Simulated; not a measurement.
# Co2SeC6N6, a composed functional: a self-consistent calculation at fixed positions

Program: an electronic-structure code (development build), plane waves with its own PAW datasets. The cell is a known structure type with other elements put in, at an estimated volume. It was generated, and needn't be a real material.

## Input

Lengths are in Å, energies in eV and positions fractional. Keys for the starting density, mixing and convergence are left out.

```yaml
crystal:
  lattice:
    - [0.0, 5.197676, 5.197676]
    - [5.197676, 0.0, 5.197676]
    - [5.197676, 5.197676, 0.0]
  atoms:
    - { symbol: Co, position: [0.5, 0.5, 0.5] }
    - { symbol: Co, position: [0.25, 0.25, 0.25] }
    - { symbol: Se, position: [0.0, 0.0, 0.0] }
    - { symbol: C, position: [0.81, 0.19, 0.19] }
    - { symbol: C, position: [0.81, 0.19, 0.81] }
    - { symbol: C, position: [0.19, 0.81, 0.81] }
    - { symbol: C, position: [0.19, 0.81, 0.19] }
    - { symbol: C, position: [0.81, 0.81, 0.19] }
    - { symbol: C, position: [0.19, 0.19, 0.81] }
    - { symbol: "N", position: [0.69, 0.31, 0.31] }
    - { symbol: "N", position: [0.69, 0.31, 0.69] }
    - { symbol: "N", position: [0.31, 0.69, 0.69] }
    - { symbol: "N", position: [0.31, 0.69, 0.31] }
    - { symbol: "N", position: [0.69, 0.69, 0.31] }
    - { symbol: "N", position: [0.31, 0.31, 0.69] }
kpoints:
  mp_grid: { grid: [3, 3, 3], shift: [0.0, 0.0, 0.0] }
magnetization:
  spin_polarized: false
scf:
  occupations: { method: fermi_dirac, width: 0.1037 }
  lower_state_search: "off"
hamiltonian:
  pseudopotentials: { kind: paw }
  xc: { exchange: { rpbe: 0.53, b88: 0.47 }, correlation: pbesol }
basis:
  ecutwfc: 420
```

## Result

- Free energy: -19572.8705 eV per cell, -1304.8580 eV per atom (its zero depends on the PAW datasets)
- Energy extrapolated to zero smearing: -19572.4779 eV per cell
- Valence electrons: 104
- k-points at the start of the run: 4
- Spin: not polarised

Electrons near each atom are the smooth valence density's integral over a sphere (radii in Å: Co 1.39, Se 1.40, C 1.06, N 1.02). The spheres may overlap, only waves up to 11 Å⁻¹ are summed, and the values aren't ionic charges.

| Atom | Electrons |
|---|---|
| Co 1 | 17.35 |
| Co 2 | 15.73 |
| Se 3 | 16.04 |
| C 4 | 4.35 |
| C 5 | 4.35 |
| C 6 | 4.35 |
| C 7 | 4.35 |
| C 8 | 4.35 |
| C 9 | 4.35 |
| N 10 | 5.10 |
| N 11 | 5.10 |
| N 12 | 5.10 |
| N 13 | 5.10 |
| N 14 | 5.10 |
| N 15 | 5.10 |

Long-wave Fourier components of the smooth valence density, as its integral over the cell times exp(-iG·r), in electrons:

| h k l | d, Å | Re | Im |
|---|---|---|---|
| 0 0 1 | 6.002 | -3.85 | -15.4 |
| 0 1 0 | 6.002 | -3.85 | -15.4 |
| 1 0 0 | 6.002 | -3.85 | -15.4 |
| 1 1 1 | 6.002 | -3.85 | 15.4 |
| 0 1 1 | 5.198 | 32.9 | 0.00 |
| 1 0 1 | 5.198 | 32.9 | 0.00 |
| 1 1 0 | 5.198 | 32.9 | 0.00 |
| 0 1 -1 | 3.675 | 33.3 | 0.00 |
| 1 0 -1 | 3.675 | 33.3 | 0.00 |
| 1 1 2 | 3.675 | 33.3 | 0.00 |
| 1 2 1 | 3.675 | 33.3 | 0.00 |
| 1 -1 0 | 3.675 | 33.3 | 0.00 |
| 2 1 1 | 3.675 | 33.3 | 0.00 |
| 0 1 2 | 3.134 | -1.36 | 12.9 |

This state isn't known to be the ground state.
